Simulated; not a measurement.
# Yb2Ir4, r2SCAN with spin-orbit coupling: a self-consistent calculation at fixed positions

Program: an electronic-structure code (development build), plane waves with its own PAW datasets. The cell is a known structure type with other elements put in, at an estimated volume. It was generated, and needn't be a real material.

## Input

Lengths are in Å, energies in eV and positions fractional. Keys for the starting density, mixing and convergence are left out.

```yaml
crystal:
  lattice:
    - [0.0, 3.636201, 3.636201]
    - [3.636201, 0.0, 3.636201]
    - [3.636201, 3.636201, 0.0]
  atoms:
    - { symbol: Yb, position: [0.0, 0.0, 0.0], spin: 1, spin_axis: [0.0, 0.70711, 0.70711] }
    - { symbol: Yb, position: [0.25, 0.25, 0.25], spin: 1, spin_axis: [0.0, 0.70711, 0.70711] }
    - { symbol: Ir, position: [0.625, 0.625, 0.625], spin: 1, spin_axis: [0.0, 0.70711, 0.70711] }
    - { symbol: Ir, position: [0.125, 0.625, 0.625], spin: 1, spin_axis: [0.0, 0.70711, 0.70711] }
    - { symbol: Ir, position: [0.625, 0.625, 0.125], spin: 1, spin_axis: [0.0, 0.70711, 0.70711] }
    - { symbol: Ir, position: [0.625, 0.125, 0.625], spin: 1, spin_axis: [0.0, 0.70711, 0.70711] }
kpoints:
  mp_grid: { grid: [4, 4, 4], shift: [0.0, 0.0, 0.0] }
magnetization:
  noncollinear: true
  spin_orbit: true
scf:
  occupations: { method: fermi_dirac }
hamiltonian:
  pseudopotentials: { kind: paw_fr }
  xc: r2scan
basis:
  ecutwfc: 500
```

## Result

- Free energy: -75263.7837 eV per cell, -12543.9640 eV per atom (its zero depends on the PAW datasets)
- Energy extrapolated to zero smearing: -75263.5906 eV per cell
- Valence electrons: 116
- k-points at the start of the run: 18
- Spin: spinor wavefunctions
- Total spin moment of the cell: about (0.0, 0.1, 0.1) μB

Electrons near each atom are the smooth valence density's integral over a sphere (radii in Å: Yb 1.40, Ir 1.40). The spheres may overlap, only waves up to 11 Å⁻¹ are summed, and the values aren't ionic charges. The spin moments are the program's own, under a smooth weight round each atom that overlaps its neighbours', so an atom can show some of a neighbour's spin and they needn't add up to the total.

| Atom | Electrons | Spin moment (x, y, z), μB |
|---|---|---|
| Yb 1 | 22.25 | 0.00, 0.07, 0.07 |
| Yb 2 | 22.25 | 0.00, 0.07, 0.07 |
| Ir 3 | 16.46 | 0.00, 0.00, 0.00 |
| Ir 4 | 16.46 | 0.00, 0.00, 0.00 |
| Ir 5 | 16.46 | 0.00, 0.00, 0.00 |
| Ir 6 | 16.46 | 0.00, 0.00, 0.00 |

Long-wave Fourier components of the smooth valence density, as its integral over the cell times exp(-iG·r), in electrons:

| h k l | d, Å | Re | Im |
|---|---|---|---|
| 0 0 1 | 4.199 | 1.22 | -1.22 |
| 0 1 0 | 4.199 | 1.22 | -1.22 |
| 1 0 0 | 4.199 | 1.22 | -1.22 |
| 1 1 1 | 4.199 | 1.22 | 1.22 |
| 0 1 -1 | 2.571 | 29.4 | 0.00 |
| 1 0 -1 | 2.571 | 29.4 | 0.00 |
| 1 1 2 | 2.571 | 29.4 | 0.00 |
| 1 2 1 | 2.571 | 29.4 | 0.00 |
| 1 -1 0 | 2.571 | 29.4 | 0.00 |
| 2 1 1 | 2.571 | 29.4 | 0.00 |
| 0 1 2 | 2.193 | 22.4 | 22.4 |
| 0 2 1 | 2.193 | 22.4 | 22.4 |
| 1 0 2 | 2.193 | 22.4 | 22.4 |
| 1 1 -1 | 2.193 | 22.4 | -22.4 |

This state isn't known to be the ground state.
